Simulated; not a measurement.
# B2La2N2Ni2, PBE +U with spin-orbit coupling: a self-consistent calculation at fixed positions

Program: an electronic-structure code (development build), plane waves with its own PAW datasets. The cell is strained, with displaced atoms. It was generated, and needn't be a real material.

## Input

Lengths are in Å, energies in eV and positions fractional. Keys for the starting density, mixing and convergence are left out.

```yaml
crystal:
  lattice:
    - [3.805607, 0.018688, -0.033708]
    - [0.018688, 3.779296, 0.052444]
    - [-0.069042, 0.107419, 7.873863]
  atoms:
    - { symbol: B, position: [0.743753, 0.758355, 0.436602] }
    - { symbol: B, position: [0.232348, 0.28446, 0.564071] }
    - { symbol: La, position: [0.240113, 0.273809, 0.163192] }
    - { symbol: La, position: [0.748384, 0.705983, 0.823679] }
    - { symbol: "N", position: [0.742291, 0.758144, 0.178525] }
    - { symbol: "N", position: [0.248828, 0.245989, 0.823362] }
    - { symbol: Ni, position: [0.750258, 0.253319, 0.515111], spin: 2, spin_axis: [-0.00877, 0.01364, 0.99987] }
    - { symbol: Ni, position: [0.263032, 0.780498, 0.507795], spin: 2, spin_axis: [-0.00877, 0.01364, 0.99987] }
kpoints:
  mp_grid: { grid: [5, 5, 3], shift: [0.5, 0.0, 0.5] }
magnetization:
  noncollinear: true
  spin_orbit: true
scf:
  occupations: { method: fermi_dirac }
hamiltonian:
  pseudopotentials: { kind: paw_fr }
  xc: pbe
  hubbard:
    projectors: all-electron-ortho-atomic
    sites: [{ species: Ni, l: d, u_eff: 6.87 }]
basis:
  ecutwfc: 420
```

## Result

- Free energy: -25267.9766 eV per cell, -3158.4971 eV per atom (its zero depends on the PAW datasets)
- Energy extrapolated to zero smearing: -25267.9479 eV per cell
- Valence electrons: 74
- k-points at the start of the run: 75
- Spin: spinor wavefunctions, with every site's spin moment under 0.01 μB

Electrons near each atom are the smooth valence density's integral over a sphere (radii in Å: B 1.15, La 1.40, N 1.02, Ni 1.38). The spheres may overlap, only waves up to 11 Å⁻¹ are summed, and the values aren't ionic charges.

| Atom | Electrons |
|---|---|
| B 1 | 2.89 |
| B 2 | 3.06 |
| La 3 | 8.18 |
| La 4 | 8.25 |
| N 5 | 4.65 |
| N 6 | 4.66 |
| Ni 7 | 18.54 |
| Ni 8 | 18.53 |

Eigenvalues of the Hubbard occupation matrices (spin and orbital together):

- Ni 7 3d: 0.81 0.81 0.89 0.89 0.91 0.91 0.93 0.93 0.94 0.94
- Ni 8 3d: 0.81 0.81 0.89 0.89 0.92 0.92 0.93 0.93 0.94 0.94

Long-wave Fourier components of the smooth valence density, as its integral over the cell times exp(-iG·r), in electrons:

| h k l | d, Å | Re | Im |
|---|---|---|---|
| 0 0 1 | 7.871 | -26.1 | 2.84 |
| 0 0 2 | 3.935 | 21.5 | -4.85 |
| 1 0 0 | 3.805 | -0.96 | 0.07 |
| 0 1 0 | 3.778 | 0.21 | -0.39 |
| 1 0 -1 | 3.450 | 2.41 | -0.32 |
| 0 1 1 | 3.443 | -2.81 | -1.01 |
| 1 0 1 | 3.402 | -0.08 | -0.47 |
| 0 1 -1 | 3.370 | -3.43 | 0.46 |
| 0 1 2 | 2.764 | -0.57 | -0.87 |
| 1 0 -2 | 2.760 | 0.07 | -0.58 |
| 1 0 2 | 2.711 | -1.89 | -0.74 |
| 1 1 0 | 2.695 | 10.6 | -4.43 |
| 0 1 -2 | 2.688 | 5.78 | -0.18 |
| 1 -1 0 | 2.667 | -11.3 | -1.10 |

This state isn't known to be the ground state.
